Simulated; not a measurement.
# Te2I2Bi2, PBE: a self-consistent calculation at fixed positions

Program: an electronic-structure code (development build), plane waves with its own PAW datasets. The cell is strained, with displaced atoms. It was generated, and needn't be a real material.

## Input

Lengths are in Å, energies in eV and positions fractional. Keys for the starting density, mixing and convergence are left out.

```yaml
crystal:
  lattice:
    - [6.662703, 3.874481, 0.029389]
    - [-2.224568, 3.880833, 0.0042]
    - [4.463443, 0.015886, 7.049873]
  atoms:
    - { symbol: Te, position: [0.088465, 0.213632, 0.442915] }
    - { symbol: Te, position: [0.591531, 0.752674, 0.430149] }
    - { symbol: I, position: [0.296396, 0.343997, 0.74048] }
    - { symbol: I, position: [0.79082, 0.940654, 0.702906] }
    - { symbol: Bi, position: [0.036713, 0.031675, 0.975429] }
    - { symbol: Bi, position: [0.484442, 0.543345, 0.037525] }
kpoints:
  mp_grid: { grid: [3, 4, 3], shift: [0.0, 0.5, 0.0] }
magnetization:
  spin_polarized: false
scf:
  occupations: { method: gaussian, width: 0.0492 }
  lower_state_search: "off"
hamiltonian:
  pseudopotentials: { kind: paw }
  xc: pbe
basis:
  ecutwfc: 420
```

## Result

- Free energy: -53775.7427 eV per cell, -8962.6238 eV per atom (its zero depends on the PAW datasets)
- Energy extrapolated to zero smearing: -53775.7391 eV per cell
- Valence electrons: 96
- k-points at the start of the run: 18
- Spin: not polarised

Electrons near each atom are the smooth valence density's integral over a sphere (radii in Å: Te 1.40, I 1.40, Bi 1.40). The spheres may overlap, only waves up to 11 Å⁻¹ are summed, and the values aren't ionic charges.

| Atom | Electrons |
|---|---|
| Te 1 | 13.94 |
| Te 2 | 13.94 |
| I 3 | 15.02 |
| I 4 | 14.97 |
| Bi 5 | 12.69 |
| Bi 6 | 12.58 |

Long-wave Fourier components of the smooth valence density, as its integral over the cell times exp(-iG·r), in electrons:

| h k l | d, Å | Re | Im |
|---|---|---|---|
| 0 0 1 | 7.037 | -6.23 | 17.4 |
| 1 0 1 | 6.782 | -0.15 | -2.40 |
| 1 0 0 | 6.738 | -0.67 | -3.79 |
| 0 1 0 | 4.265 | 7.88 | -4.87 |
| 0 1 -1 | 4.261 | -13.4 | -7.10 |
| 1 0 2 | 4.021 | 7.10 | 3.33 |
| 1 0 -1 | 3.994 | -2.21 | -9.94 |
| 1 1 0 | 3.879 | -0.39 | -4.57 |
| 1 -1 1 | 3.858 | -2.17 | -3.69 |
| 2 0 1 | 3.853 | -6.26 | -10.5 |
| 0 0 2 | 3.519 | 10.8 | 6.26 |
| 1 1 1 | 3.405 | -0.44 | 2.67 |
| 2 0 2 | 3.391 | 57.5 | -14.5 |
| 1 1 -1 | 3.389 | 51.3 | 13.6 |

This state isn't known to be the ground state.
